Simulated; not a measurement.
# ZrO3H4, LC-ωPBE: a self-consistent calculation at fixed positions

Program: an electronic-structure code (development build), plane waves with its own PAW datasets. The system is an isolated atom, molecule or cluster in a periodic box.

## Input

Lengths are in Å, energies in eV and positions fractional. Keys for the starting density, mixing and convergence are left out.

```yaml
crystal:
  lattice:
    - [13.463941, 0.0, 0.0]
    - [0.0, 14.00547, 0.0]
    - [0.0, 0.0, 14.251888]
  atoms:
    - { symbol: Zr, position: [0.475047698, 0.49199929, 0.525078462] }
    - { symbol: O, position: [0.579864088, 0.515929635, 0.401524727] }
    - { symbol: H, position: [0.646167291, 0.547405898, 0.403613319] }
    - { symbol: H, position: [0.568998357, 0.501541542, 0.334270283] }
    - { symbol: O, position: [0.353832709, 0.616068829, 0.568178034] }
    - { symbol: H, position: [0.377908821, 0.659848428, 0.616264376] }
    - { symbol: O, position: [0.482093086, 0.340151572, 0.610586021] }
    - { symbol: H, position: [0.525851813, 0.342389185, 0.665729717] }
kpoints:
  mp_grid: { grid: [1, 1, 1], shift: [0, 0, 0] }
magnetization:
  spin_polarized: false
scf:
  occupations: { method: methfessel_paxton, width: 0.0142 }
hamiltonian:
  pseudopotentials: { kind: paw }
  xc: lc_wpbe
basis:
  ecutwfc: 420
```

## Result

- Free energy: -5948.2104 eV per cell, -743.5263 eV per atom (its zero depends on the PAW datasets)
- Valence electrons: 34
- k-points at the start of the run: 1
- Spin: not polarised

Electrons near each atom are the smooth valence density's integral over a sphere (radii in Å: Zr 1.40, O 0.95, H 0.66). The spheres may overlap, only waves up to 11 Å⁻¹ are summed, and the values aren't ionic charges.

| Atom | Electrons |
|---|---|
| Zr 1 | 9.58 |
| O 2 | 5.99 |
| H 3 | 0.95 |
| H 4 | 0.97 |
| O 5 | 5.74 |
| H 6 | 1.04 |
| O 7 | 5.73 |
| H 8 | 1.02 |

Long-wave Fourier components of the smooth valence density, as its integral over the cell times exp(-iG·r), in electrons:

| h k l | d, Å | Re | Im |
|---|---|---|---|
| 0 0 1 | 14.252 | -28.8 | 5.22 |
| 0 1 0 | 14.005 | -27.7 | -0.86 |
| 1 0 0 | 13.464 | -29.0 | -4.20 |
| 0 1 1 | 9.989 | 26.1 | -2.06 |
| 0 1 -1 | 9.989 | 21.4 | 2.00 |
| 1 0 1 | 9.787 | 29.7 | -0.32 |
| 1 0 -1 | 9.787 | 19.3 | 8.60 |
| 1 1 0 | 9.706 | 26.4 | 5.08 |
| 1 -1 0 | 9.706 | 20.9 | -0.48 |
| 1 1 1 | 8.022 | -30.1 | -0.91 |
| 1 1 -1 | 8.022 | -15.6 | -7.43 |
| 1 -1 1 | 8.022 | -19.2 | -0.72 |
| 1 -1 -1 | 8.022 | -16.6 | -0.92 |
| 0 0 2 | 7.126 | 16.2 | -8.42 |

This state isn't known to be the ground state.
